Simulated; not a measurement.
# S4GaInCd, a composed functional: a self-consistent calculation at fixed positions

Program: an electronic-structure code (development build), plane waves with its own PAW datasets. The cell is strained, with displaced atoms. It was generated, and needn't be a real material.

## Input

Lengths are in Å, energies in eV and positions fractional. Keys for the starting density, mixing and convergence are left out.

```yaml
crystal:
  lattice:
    - [3.992147, 0.000397, -0.009809]
    - [-1.99573, 3.391538, -0.039161]
    - [-0.031881, -0.165385, 13.307993]
  atoms:
    - { symbol: S, position: [0.984332, 0.076289, 0.34495] }
    - { symbol: S, position: [0.323537, 0.673601, 0.104237] }
    - { symbol: Ga, position: [0.306627, 0.649299, 0.280092] }
    - { symbol: In, position: [0.416462, 0.735641, 0.811784] }
    - { symbol: Cd, position: [0.98099, 0.015546, 0.538471] }
    - { symbol: S, position: [0.704112, 0.364622, 0.932325] }
    - { symbol: S, position: [0.350363, 0.68346, 0.622276] }
kpoints:
  mp_grid: { grid: [3, 3, 1], shift: [0, 0, 0] }
magnetization:
  spin_polarized: false
scf:
  occupations: { method: fermi_dirac }
hamiltonian:
  pseudopotentials: { kind: paw }
  xc:
    exchange: pbe
    correlation: pbe
    exx: { coeff: 0.485, omega: 0.293 }
basis:
  ecutwfc: 420
```

## Result

The hybrid ran on the mesh above. Its free energy and density were then corrected to a 5×5×2 mesh, by adding the change that a PBE run showed between the two meshes.

- Free energy: -21263.8039 eV per cell, -3037.6863 eV per atom (its zero depends on the PAW datasets)
- Valence electrons: 70
- k-points at the start of the run: 5
- Spin: not polarised

Electrons near each atom are the smooth valence density's integral over a sphere (radii in Å: S 1.32, Ga 1.40, In 1.40, Cd 1.40). The spheres may overlap, only waves up to 11 Å⁻¹ are summed, and the values aren't ionic charges.

| Atom | Electrons |
|---|---|
| S 1 | 5.44 |
| S 2 | 5.04 |
| Ga 3 | 12.01 |
| In 4 | 11.23 |
| Cd 5 | 18.73 |
| S 6 | 5.00 |
| S 7 | 5.42 |

Long-wave Fourier components of the smooth valence density, as its integral over the cell times exp(-iG·r), in electrons:

| h k l | d, Å | Re | Im |
|---|---|---|---|
| 0 0 1 | 13.305 | -13.9 | 1.86 |
| 0 0 2 | 6.652 | 0.13 | 2.07 |
| 0 0 3 | 4.435 | -9.30 | 18.2 |
| 1 0 0 | 3.441 | 2.91 | -13.6 |
| 1 -1 0 | 3.440 | 3.01 | 23.2 |
| 0 1 0 | 3.391 | 6.14 | 16.3 |
| 1 0 -1 | 3.345 | -11.9 | 3.91 |
| 1 -1 1 | 3.338 | -14.8 | -2.60 |
| 0 0 4 | 3.326 | 6.24 | -27.2 |
| 1 -1 -1 | 3.324 | -19.4 | -7.50 |
| 1 0 1 | 3.317 | -24.4 | -2.69 |
| 0 1 -1 | 3.306 | -16.3 | -3.24 |
| 0 1 1 | 3.266 | -16.5 | 6.83 |
| 1 0 -2 | 3.078 | 18.1 | 20.4 |

This state isn't known to be the ground state.
